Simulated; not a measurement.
# Ni4P8, r2SCAN: a self-consistent calculation at fixed positions

Program: an electronic-structure code (development build), plane waves with its own PAW datasets. The cell is a crystal's, with a point defect. It was generated, and needn't be a real material. It carries a charge of +2 e.

## Input

Lengths are in Å, energies in eV and positions fractional. Keys for the starting density, mixing and convergence are left out.

```yaml
crystal:
  lattice:
    - [5.518821, -0.001653, -0.135902]
    - [-0.001653, 5.27738, -0.161158]
    - [-0.135902, -0.161158, 5.491612]
  atoms:
    - { symbol: Ni, position: [0.976326, 0.981912, 0.995493] }
    - { symbol: P, position: [0.529329, 0.963387, 0.46528] }
    - { symbol: Ni, position: [0.485947, 0.489031, 0.973072] }
    - { symbol: Ni, position: [0.012174, 0.512317, 0.490117] }
    - { symbol: P, position: [0.408624, 0.376625, 0.432161] }
    - { symbol: P, position: [0.073684, 0.58769, 0.82713] }
    - { symbol: P, position: [0.916592, 0.124616, 0.632966] }
    - { symbol: P, position: [0.625659, 0.903819, 0.084066] }
    - { symbol: P, position: [0.621887, 0.623995, 0.620483] }
    - { symbol: P, position: [0.88553, 0.367248, 0.118543] }
    - { symbol: P, position: [0.114246, 0.890365, 0.391513] }
    - { symbol: Ni, position: [0.387381, 0.106465, 0.878891] }
kpoints:
  mp_grid: { grid: [3, 4, 4], shift: [0.0, 0.5, 0.5] }
magnetization:
  spin_polarized: false
scf:
  occupations: { method: cold, width: 0.1215 }
  lower_state_search: "off"
hamiltonian:
  pseudopotentials: { kind: paw }
  xc: r2scan
total_charge: 2
basis:
  ecutwfc: 500
```

## Result

- Free energy: -29478.2402 eV per cell, -2456.5200 eV per atom (its zero depends on the PAW datasets)
- Energy extrapolated to zero smearing: -29478.2423 eV per cell
- Valence electrons: 110
- k-points at the start of the run: 24
- Spin: not polarised

Electrons near each atom are the smooth valence density's integral over a sphere (radii in Å: Ni 1.38, P 1.39). The spheres may overlap, only waves up to 11 Å⁻¹ are summed, and the values aren't ionic charges.

| Atom | Electrons |
|---|---|
| Ni 1 | 18.43 |
| P 2 | 5.12 |
| Ni 3 | 17.90 |
| Ni 4 | 18.73 |
| P 5 | 4.80 |
| P 6 | 5.18 |
| P 7 | 4.86 |
| P 8 | 5.11 |
| P 9 | 5.16 |
| P 10 | 4.64 |
| P 11 | 4.82 |
| Ni 12 | 17.85 |

Long-wave Fourier components of the smooth valence density, as the integral over the cell of the density times exp(-iG·r), in electrons:

| h k l | d, Å | Re | Im |
|---|---|---|---|
| 1 0 0 | 5.514 | 3.91 | -6.91 |
| 0 0 1 | 5.479 | 20.9 | 13.0 |
| 0 1 0 | 5.270 | -2.41 | -6.24 |
| 1 0 -1 | 3.986 | -25.6 | 6.02 |
| 0 1 -1 | 3.917 | 15.7 | -11.2 |
| 1 -1 0 | 3.815 | 10.3 | -10.8 |
| 1 1 0 | 3.804 | -1.24 | 7.16 |
| 1 0 1 | 3.794 | -13.2 | -11.3 |
| 0 1 1 | 3.690 | 26.1 | -2.76 |
| 1 1 -1 | 3.245 | 27.6 | 8.60 |
| 1 -1 1 | 3.144 | 42.9 | -5.06 |
| 1 -1 -1 | 3.118 | 26.9 | -10.1 |
| 1 1 1 | 3.018 | 26.7 | -2.38 |
| 2 0 0 | 2.757 | 44.3 | 15.0 |

This state isn't known to be the ground state. Spin polarisation was switched off, and a magnetic state may lie much lower.
